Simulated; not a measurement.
# AuDy2Ge4Al6, r2SCAN: a self-consistent calculation at fixed positions

Program: an electronic-structure code (development build), plane waves with its own PAW datasets. The cell is a known structure type with other elements put in, then strained and with its atoms displaced. It was generated, and needn't be a real material.

## Input

Lengths are in Å, energies in eV and positions fractional. Keys for the starting density, mixing and convergence are left out.

```yaml
crystal:
  lattice:
    - [4.248692, 0.150153, 0.126188]
    - [-1.994309, 3.495902, -0.063005]
    - [-1.576179, 1.11566, 17.520576]
  atoms:
    - { symbol: Au, position: [0.989813, 0.988728, 0.012473] }
    - { symbol: Dy, position: [0.422627, 0.55503, 0.32241] }
    - { symbol: Dy, position: [0.524143, 0.449574, 0.685218] }
    - { symbol: Ge, position: [0.180971, 0.894335, 0.4159] }
    - { symbol: Ge, position: [0.864973, 0.132654, 0.596186] }
    - { symbol: Ge, position: [0.719181, 0.190226, 0.212668] }
    - { symbol: Ge, position: [0.245457, 0.729014, 0.808362] }
    - { symbol: Al, position: [0.710162, 0.36796, 0.02764] }
    - { symbol: Al, position: [0.26665, 0.728685, 0.952991] }
    - { symbol: Al, position: [0.020572, 0.985801, 0.152802] }
    - { symbol: Al, position: [0.903132, 0.019384, 0.844747] }
    - { symbol: Al, position: [0.847001, 0.177534, 0.458219] }
    - { symbol: Al, position: [0.171443, 0.762411, 0.554166] }
kpoints:
  mp_grid: { grid: [5, 5, 1], shift: [0.0, 0.0, 0.0] }
magnetization:
  spin_polarized: false
scf:
  occupations: { method: gaussian, width: 0.0109 }
  lower_state_search: standard
hamiltonian:
  pseudopotentials: { kind: paw }
  xc: r2scan
basis:
  ecutwfc: 500
```

## Result

- Free energy: -54846.7772 eV per cell, -4218.9829 eV per atom (its zero depends on the PAW datasets)
- Energy extrapolated to zero smearing: -54846.7754 eV per cell
- Valence electrons: 133
- k-points at the start of the run: 13
- Spin: not polarised

Electrons near each atom are the smooth valence density's integral over a sphere (radii in Å: Au 1.40, Dy 1.40, Ge 1.40, Al 1.40). The spheres may overlap, only waves up to 11 Å⁻¹ are summed, and the values aren't ionic charges.

| Atom | Electrons |
|---|---|
| Au 1 | 18.47 |
| Dy 2 | 17.85 |
| Dy 3 | 17.83 |
| Ge 4 | 13.42 |
| Ge 5 | 13.44 |
| Ge 6 | 13.17 |
| Ge 7 | 13.25 |
| Al 8 | 2.62 |
| Al 9 | 2.46 |
| Al 10 | 2.17 |
| Al 11 | 2.08 |
| Al 12 | 2.29 |
| Al 13 | 2.31 |

Long-wave Fourier components of the smooth valence density, as its integral over the cell times exp(-iG·r), in electrons:

| h k l | d, Å | Re | Im |
|---|---|---|---|
| 0 0 1 | 17.561 | -9.56 | -0.17 |
| 0 0 2 | 8.780 | -10.4 | 0.56 |
| 0 0 3 | 5.854 | 29.9 | -1.97 |
| 0 0 4 | 4.390 | 3.40 | -3.95 |
| 1 0 0 | 3.765 | -0.69 | -5.33 |
| 1 0 -1 | 3.698 | 10.9 | 2.33 |
| 1 0 1 | 3.666 | 17.6 | 4.94 |
| 0 1 0 | 3.557 | 6.33 | 1.00 |
| 0 1 1 | 3.530 | 7.35 | -3.63 |
| 1 -1 0 | 3.523 | 9.47 | 7.37 |
| 0 0 5 | 3.512 | 29.8 | -12.8 |
| 1 -1 -1 | 3.512 | -2.66 | -4.04 |
| 1 0 -2 | 3.487 | 2.42 | 3.42 |
| 0 1 -1 | 3.443 | 15.2 | 9.69 |

This state isn't known to be the ground state.
